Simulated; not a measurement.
# HfF6Rb2, LDA with spin-orbit coupling: a self-consistent calculation at fixed positions

Program: an electronic-structure code (development build), plane waves with its own PAW datasets. The cell is strained, with displaced atoms. It was generated, and needn't be a real material.

## Input

Lengths are in Å, energies in eV and positions fractional. Keys for the starting density, mixing and convergence are left out.

```yaml
crystal:
  lattice:
    - [6.224593, -0.006464, -0.011414]
    - [-3.117894, 5.385379, 0.008947]
    - [-0.00896, 0.002936, 4.890329]
  atoms:
    - { symbol: Hf, position: [0.965146, 0.008442, 0.01669] }
    - { symbol: F, position: [0.122184, 0.756614, 0.196144] }
    - { symbol: F, position: [0.197427, 0.316236, 0.229167] }
    - { symbol: F, position: [0.6543, 0.825913, 0.195952] }
    - { symbol: F, position: [0.829603, 0.167027, 0.821327] }
    - { symbol: F, position: [0.293423, 0.162688, 0.762327] }
    - { symbol: F, position: [0.845326, 0.669522, 0.786499] }
    - { symbol: Rb, position: [0.332244, 0.705694, 0.697405] }
    - { symbol: Rb, position: [0.686987, 0.386513, 0.281528] }
kpoints:
  mp_grid: { grid: [4, 4, 4], shift: [0.5, 0.5, 0.5] }
magnetization:
  noncollinear: true
  spin_orbit: true
scf:
  occupations: { method: fermi_dirac }
hamiltonian:
  pseudopotentials: { kind: paw_fr }
  xc: lda
basis:
  ecutwfc: 420
```

## Result

- Free energy: -26612.1349 eV per cell, -2956.9039 eV per atom (its zero depends on the PAW datasets)
- Energy extrapolated to zero smearing: -26612.1349 eV per cell
- Valence electrons: 86
- k-points at the start of the run: 32
- Spin: spinor wavefunctions, with every site's spin moment under 0.01 μB

Electrons near each atom are the smooth valence density's integral over a sphere (radii in Å: Hf 1.40, F 0.96, Rb 1.40). The spheres may overlap, only waves up to 11 Å⁻¹ are summed, and the values aren't ionic charges.

| Atom | Electrons |
|---|---|
| Hf 1 | 24.54 |
| F 2 | 6.65 |
| F 3 | 6.68 |
| F 4 | 6.74 |
| F 5 | 6.77 |
| F 6 | 6.65 |
| F 7 | 6.66 |
| Rb 8 | 7.43 |
| Rb 9 | 7.46 |

Long-wave Fourier components of the smooth valence density, as its integral over the cell times exp(-iG·r), in electrons:

| h k l | d, Å | Re | Im |
|---|---|---|---|
| 1 -1 0 | 5.393 | 22.1 | 4.36 |
| 1 0 0 | 5.384 | 23.9 | 4.47 |
| 0 1 0 | 5.382 | 19.2 | 1.84 |
| 0 0 1 | 4.890 | 28.0 | -2.48 |
| 1 -1 -1 | 3.630 | 17.6 | 9.39 |
| 1 0 -1 | 3.624 | 21.7 | 8.15 |
| 0 1 1 | 3.622 | 23.6 | 2.69 |
| 0 1 -1 | 3.617 | 19.9 | -3.38 |
| 1 -1 1 | 3.616 | 21.6 | 3.32 |
| 1 0 1 | 3.615 | 22.8 | 6.14 |
| 2 -1 0 | 3.112 | 12.9 | 2.52 |
| 1 -2 0 | 3.111 | 14.7 | 16.9 |
| 1 1 0 | 3.106 | 13.1 | 2.73 |
| 2 -2 0 | 2.697 | 1.93 | 7.62 |

This state isn't known to be the ground state.
